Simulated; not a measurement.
# Co4Si2O8, a composed functional: a self-consistent calculation at fixed positions

Program: an electronic-structure code (development build), plane waves with its own PAW datasets. The cell is a known structure type with other elements put in, at an estimated volume. It was generated, and needn't be a real material.

## Input

Lengths are in Å, energies in eV and positions fractional. Keys for the starting density, mixing and convergence are left out.

```yaml
crystal:
  lattice:
    - [0.0, 4.06090332, 4.06090332]
    - [4.06090332, 0.0, 4.06090332]
    - [4.06090332, 4.06090332, 0.0]
  atoms:
    - { symbol: Co, position: [0.625, 0.625, 0.625] }
    - { symbol: Co, position: [0.125, 0.625, 0.625] }
    - { symbol: Co, position: [0.625, 0.625, 0.125] }
    - { symbol: Co, position: [0.625, 0.125, 0.625] }
    - { symbol: Si, position: [0.0, 0.0, 0.0] }
    - { symbol: Si, position: [0.25, 0.25, 0.25] }
    - { symbol: O, position: [0.368, 0.368, 0.368] }
    - { symbol: O, position: [0.354, 0.882, 0.882] }
    - { symbol: O, position: [0.368, 0.368, 0.896] }
    - { symbol: O, position: [0.882, 0.354, 0.882] }
    - { symbol: O, position: [0.896, 0.368, 0.368] }
    - { symbol: O, position: [0.882, 0.882, 0.882] }
    - { symbol: O, position: [0.368, 0.896, 0.368] }
    - { symbol: O, position: [0.882, 0.882, 0.354] }
kpoints:
  mp_grid: { grid: [4, 4, 4], shift: [0.0, 0.0, 0.0] }
magnetization:
  spin_polarized: false
scf:
  occupations: { method: fermi_dirac, width: 0.0369 }
  lower_state_search: "off"
hamiltonian:
  pseudopotentials: { kind: paw }
  xc: { exchange: { rpw86: 0.31, b88: 0.69 }, correlation: pbesol }
basis:
  ecutwfc: 420
```

## Result

- Free energy: -26434.3427 eV per cell, -1888.1673 eV per atom (its zero depends on the PAW datasets)
- Energy extrapolated to zero smearing: -26434.2970 eV per cell
- Valence electrons: 124
- k-points at the start of the run: 8
- Spin: not polarised

Electrons near each atom are the smooth valence density's integral over a sphere (radii in Å: Co 1.39, Si 1.40, O 0.95). The spheres may overlap, only waves up to 11 Å⁻¹ are summed, and the values aren't ionic charges.

| Atom | Electrons |
|---|---|
| Co 1 | 16.63 |
| Co 2 | 16.63 |
| Co 3 | 16.63 |
| Co 4 | 16.63 |
| Si 5 | 6.62 |
| Si 6 | 6.62 |
| O 7 | 5.82 |
| O 8 | 5.82 |
| O 9 | 5.82 |
| O 10 | 5.82 |
| O 11 | 5.82 |
| O 12 | 5.82 |
| O 13 | 5.82 |
| O 14 | 5.82 |

Long-wave Fourier components of the smooth valence density, as its integral over the cell times exp(-iG·r), in electrons:

| h k l | d, Å | Re | Im |
|---|---|---|---|
| 0 0 1 | 4.689 | -16.7 | 16.7 |
| 0 1 0 | 4.689 | -16.7 | 16.7 |
| 1 0 0 | 4.689 | -16.7 | 16.7 |
| 1 1 1 | 4.689 | -16.7 | -16.7 |
| 0 1 -1 | 2.872 | 1.85 | 0.00 |
| 1 0 -1 | 2.872 | 1.85 | 0.00 |
| 1 1 2 | 2.872 | 1.85 | 0.00 |
| 1 2 1 | 2.872 | 1.85 | 0.00 |
| 1 -1 0 | 2.872 | 1.85 | 0.00 |
| 2 1 1 | 2.872 | 1.85 | 0.00 |
| 0 1 2 | 2.449 | 16.8 | 16.8 |
| 0 2 1 | 2.449 | 16.8 | 16.8 |
| 1 0 2 | 2.449 | 16.8 | 16.8 |
| 1 1 -1 | 2.449 | 16.8 | -16.8 |

This state isn't known to be the ground state.
